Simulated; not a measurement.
# Ag4Ba2, r2SCAN: a self-consistent calculation at fixed positions

Program: an electronic-structure code (development build), plane waves with its own PAW datasets. The cell is a known structure type with other elements put in, at an estimated volume. It was generated, and needn't be a real material.

## Input

Lengths are in Å, energies in eV and positions fractional. Keys for the starting density, mixing and convergence are left out.

```yaml
crystal:
  lattice:
    - [0.0, 4.97214, 0.0]
    - [3.856596, -2.48607, 4.324062]
    - [3.856596, 2.48607, -4.324062]
  atoms:
    - { symbol: Ag, position: [0.33, 0.28, 0.12] }
    - { symbol: Ag, position: [0.33, 0.88, 0.72] }
    - { symbol: Ag, position: [0.67, 0.12, 0.28] }
    - { symbol: Ag, position: [0.67, 0.72, 0.88] }
    - { symbol: Ba, position: [0.895, 0.645, 0.355] }
    - { symbol: Ba, position: [0.105, 0.355, 0.645] }
kpoints:
  mp_grid: { grid: [4, 3, 3], shift: [0.0, 0.5, 0.5] }
magnetization:
  spin_polarized: false
scf:
  occupations: { method: fermi_dirac }
  lower_state_search: "off"
hamiltonian:
  pseudopotentials: { kind: paw }
  xc: r2scan
basis:
  ecutwfc: 500
```

## Result

- Free energy: -42345.0399 eV per cell, -7057.5066 eV per atom (its zero depends on the PAW datasets)
- Energy extrapolated to zero smearing: -42344.9974 eV per cell
- Valence electrons: 96
- k-points at the start of the run: 14
- Spin: not polarised

Electrons near each atom are the smooth valence density's integral over a sphere (radii in Å: Ag 1.40, Ba 1.40). The spheres may overlap, only waves up to 11 Å⁻¹ are summed, and the values aren't ionic charges.

| Atom | Electrons |
|---|---|
| Ag 1 | 18.07 |
| Ag 2 | 18.07 |
| Ag 3 | 18.07 |
| Ag 4 | 18.07 |
| Ba 5 | 7.41 |
| Ba 6 | 7.41 |

Long-wave Fourier components of the smooth valence density, as the integral over the cell of the density times exp(-iG·r), in electrons:

| h k l | d, Å | Re | Im |
|---|---|---|---|
| 0 0 1 | 5.756 | 9.58 | 0.00 |
| 0 1 0 | 5.756 | 9.58 | 0.00 |
| 0 1 -1 | 4.324 | 30.4 | 0.00 |
| 1 0 0 | 4.311 | -20.9 | 0.00 |
| 1 -1 1 | 4.311 | 20.9 | 0.00 |
| 0 1 1 | 3.857 | -38.0 | 0.00 |
| 1 0 -1 | 3.005 | -19.7 | 0.00 |
| 1 1 0 | 3.005 | -19.7 | 0.00 |
| 1 -2 1 | 3.005 | 19.7 | 0.00 |
| 1 -1 2 | 3.005 | 19.7 | 0.00 |
| 0 0 2 | 2.878 | -22.9 | 0.00 |
| 0 2 0 | 2.878 | -22.9 | 0.00 |
| 1 0 2 | 2.874 | -24.1 | 0.00 |
| 1 1 1 | 2.874 | 24.1 | 0.00 |

This state isn't known to be the ground state.
